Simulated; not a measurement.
# Rh4Sr2, r2SCAN: a self-consistent calculation at fixed positions

Program: an electronic-structure code (development build), plane waves with its own PAW datasets. The cell matches entry 1523824 of the Crystallography Open Database, at 1.012 times its volume per atom.

## Input

Lengths are in Å, energies in eV and positions fractional. Keys for the starting density, mixing and convergence are left out.

```yaml
crystal:
  lattice:
    - [0.0, 3.863197, 3.863197]
    - [3.863197, 0.0, 3.863197]
    - [3.863197, 3.863197, 0.0]
  atoms:
    - { symbol: Rh, position: [0.625, 0.625, 0.625] }
    - { symbol: Rh, position: [0.125, 0.625, 0.625] }
    - { symbol: Rh, position: [0.625, 0.625, 0.125] }
    - { symbol: Rh, position: [0.625, 0.125, 0.625] }
    - { symbol: Sr, position: [0.0, 0.0, 0.0] }
    - { symbol: Sr, position: [0.25, 0.25, 0.25] }
kpoints:
  mp_grid: { grid: [4, 4, 4], shift: [0.0, 0.0, 0.0] }
magnetization:
  spin_polarized: false
scf:
  occupations: { method: fermi_dirac }
  lower_state_search: "off"
hamiltonian:
  pseudopotentials: { kind: paw }
  xc: r2scan
basis:
  ecutwfc: 500
```

## Result

- Free energy: -32772.9495 eV per cell, -5462.1583 eV per atom (its zero depends on the PAW datasets)
- Energy extrapolated to zero smearing: -32772.8458 eV per cell
- Valence electrons: 88
- k-points at the start of the run: 8
- Spin: not polarised

Electrons near each atom are the smooth valence density's integral over a sphere (radii in Å: Rh 1.40, Sr 1.40). The spheres may overlap, only waves up to 11 Å⁻¹ are summed, and the values aren't ionic charges.

| Atom | Electrons |
|---|---|
| Rh 1 | 16.27 |
| Rh 2 | 16.27 |
| Rh 3 | 16.27 |
| Rh 4 | 16.27 |
| Sr 5 | 8.19 |
| Sr 6 | 8.19 |

Long-wave Fourier components of the smooth valence density, as its integral over the cell times exp(-iG·r), in electrons:

| h k l | d, Å | Re | Im |
|---|---|---|---|
| 0 1 0 | 4.461 | -12.6 | 12.6 |
| 1 0 0 | 4.461 | -12.6 | 12.6 |
| 0 0 1 | 4.461 | -12.6 | 12.6 |
| 1 1 1 | 4.461 | -12.6 | -12.6 |
| 1 -1 0 | 2.732 | 8.01 | 0.00 |
| 0 1 -1 | 2.732 | 8.01 | 0.00 |
| 1 0 -1 | 2.732 | 8.01 | 0.00 |
| 1 1 2 | 2.732 | 8.01 | 0.00 |
| 1 2 1 | 2.732 | 8.01 | 0.00 |
| 2 1 1 | 2.732 | 8.01 | 0.00 |
| 0 2 1 | 2.330 | 14.9 | 14.9 |
| 1 1 -1 | 2.330 | 14.9 | -14.9 |
| 1 2 0 | 2.330 | 14.9 | 14.9 |
| 1 -1 1 | 2.330 | 14.9 | -14.9 |

This state isn't known to be the ground state.
